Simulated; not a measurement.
# NBa2H, r2SCAN: a self-consistent calculation at fixed positions

Program: an electronic-structure code (development build), plane waves with its own PAW datasets. The cell is strained, with displaced atoms. It was generated, and needn't be a real material.

## Input

Lengths are in Å, energies in eV and positions fractional. Keys for the starting density, mixing and convergence are left out.

```yaml
crystal:
  lattice:
    - [3.900275, -0.02742, -0.03858]
    - [-1.973884, 3.469399, -0.017824]
    - [-0.049629, -2.376504, 7.016196]
  atoms:
    - { symbol: "N", position: [0.684032, 0.152576, 0.56077] }
    - { symbol: Ba, position: [0.1966, 0.481522, 0.713861] }
    - { symbol: Ba, position: [0.705281, 0.432838, 0.290025] }
    - { symbol: H, position: [0.082019, 0.053976, 0.034441] }
kpoints:
  mp_grid: { grid: [5, 6, 3], shift: [0.5, 0.0, 0.5] }
magnetization:
  spin_polarized: false
scf:
  occupations: { method: cold, width: 0.012 }
  lower_state_search: "off"
hamiltonian:
  pseudopotentials: { kind: paw }
  xc: r2scan
basis:
  ecutwfc: 500
```

## Result

- Free energy: -12329.8163 eV per cell, -3082.4541 eV per atom (its zero depends on the PAW datasets)
- Energy extrapolated to zero smearing: -12329.8163 eV per cell
- Valence electrons: 26
- k-points at the start of the run: 46
- Spin: not polarised

Electrons near each atom are the smooth valence density's integral over a sphere (radii in Å: N 1.02, Ba 1.40, H 0.66). The spheres may overlap, only waves up to 11 Å⁻¹ are summed, and the values aren't ionic charges.

| Atom | Electrons |
|---|---|
| N 1 | 5.05 |
| Ba 2 | 8.02 |
| Ba 3 | 7.42 |
| H 4 | 0.62 |

Long-wave Fourier components of the smooth valence density, as its integral over the cell times exp(-iG·r), in electrons:

| h k l | d, Å | Re | Im |
|---|---|---|---|
| 0 0 1 | 6.989 | -7.29 | 1.81 |
| 0 0 2 | 3.495 | -4.08 | -2.94 |
| 0 1 -1 | 3.421 | 0.73 | 3.09 |
| 1 -1 0 | 3.376 | -4.45 | 0.67 |
| 1 0 0 | 3.318 | -0.69 | 3.20 |
| 0 1 0 | 3.261 | -4.55 | -5.45 |
| 1 -1 1 | 3.242 | -3.23 | -2.59 |
| 1 0 -1 | 3.239 | -3.77 | -5.27 |
| 0 1 -2 | 2.913 | 9.45 | 0.84 |
| 1 -1 -1 | 2.871 | 10.7 | 1.01 |
| 1 0 1 | 2.803 | 6.30 | -2.37 |
| 1 0 -2 | 2.665 | 0.05 | 1.97 |
| 1 -1 2 | 2.640 | 1.87 | 2.12 |
| 0 1 1 | 2.639 | 0.19 | 2.75 |

This state isn't known to be the ground state.
